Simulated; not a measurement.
# IrFCl3, HSE06: a self-consistent calculation at fixed positions

Program: an electronic-structure code (development build), plane waves with its own PAW datasets. The system is an isolated atom, molecule or cluster in a periodic box.

## Input

Lengths are in Å, energies in eV and positions fractional. Keys for the starting density, mixing and convergence are left out.

```yaml
crystal:
  lattice:
    - [10.921511, 0.0, 0.0]
    - [0.0, 10.921511, 0.0]
    - [0.0, 0.0, 10.921511]
  atoms:
    - { symbol: Ir, position: [0.5, 0.5, 0.5], spin: 1 }
    - { symbol: F, position: [0.599265526, 0.599265526, 0.599265526] }
    - { symbol: Cl, position: [0.632391323, 0.367608677, 0.367608677] }
    - { symbol: Cl, position: [0.367608677, 0.632391323, 0.367608677] }
    - { symbol: Cl, position: [0.367608677, 0.367608677, 0.632391323] }
kpoints:
  mp_grid: { grid: [1, 1, 1], shift: [0, 0, 0] }
magnetization:
  spin_polarized: true
scf:
  occupations: { method: fermi_dirac }
hamiltonian:
  pseudopotentials: { kind: paw }
  xc: hse06
basis:
  ecutwfc: 420
```

## Result

- Free energy: -15982.2941 eV per cell, -3196.4588 eV per atom (its zero depends on the PAW datasets)
- Energy extrapolated to zero smearing: -15982.2939 eV per cell
- Valence electrons: 45
- k-points at the start of the run: 1
- Spin: collinear
- Total spin moment of the cell: about 5.0 μB

Electrons near each atom are the smooth valence density's integral over a sphere (radii in Å: Ir 1.40, F 0.96, Cl 1.28). The spheres may overlap, only waves up to 11 Å⁻¹ are summed, and the values aren't ionic charges. The spin moments are the program's own, from other spheres that don't overlap.

| Atom | Electrons | Spin moment, μB |
|---|---|---|
| Ir 1 | 15.39 | 1.99 |
| F 2 | 6.69 | 0.35 |
| Cl 3 | 6.06 | 0.39 |
| Cl 4 | 6.06 | 0.39 |
| Cl 5 | 6.06 | 0.39 |

Long-wave Fourier components of the smooth valence density, as its integral over the cell times exp(-iG·r), in electrons:

| h k l | d, Å | Re | Im |
|---|---|---|---|
| 0 0 1 | 10.921 | -35.0 | -0.89 |
| 0 1 0 | 10.921 | -35.0 | -0.89 |
| 1 0 0 | 10.921 | -35.0 | -0.89 |
| 0 1 1 | 7.723 | 29.3 | -0.11 |
| 0 1 -1 | 7.723 | 27.1 | 0.00 |
| 1 0 1 | 7.723 | 29.3 | -0.11 |
| 1 0 -1 | 7.723 | 27.1 | 0.00 |
| 1 1 0 | 7.723 | 29.3 | -0.11 |
| 1 -1 0 | 7.723 | 27.1 | 0.00 |
| 1 1 1 | 6.306 | -24.6 | -6.95 |
| 1 1 -1 | 6.306 | -23.1 | 9.10 |
| 1 -1 1 | 6.306 | -23.1 | 9.10 |
| 1 -1 -1 | 6.306 | -23.1 | -9.10 |
| 0 0 2 | 5.461 | 14.4 | -0.52 |

This state isn't known to be the ground state.
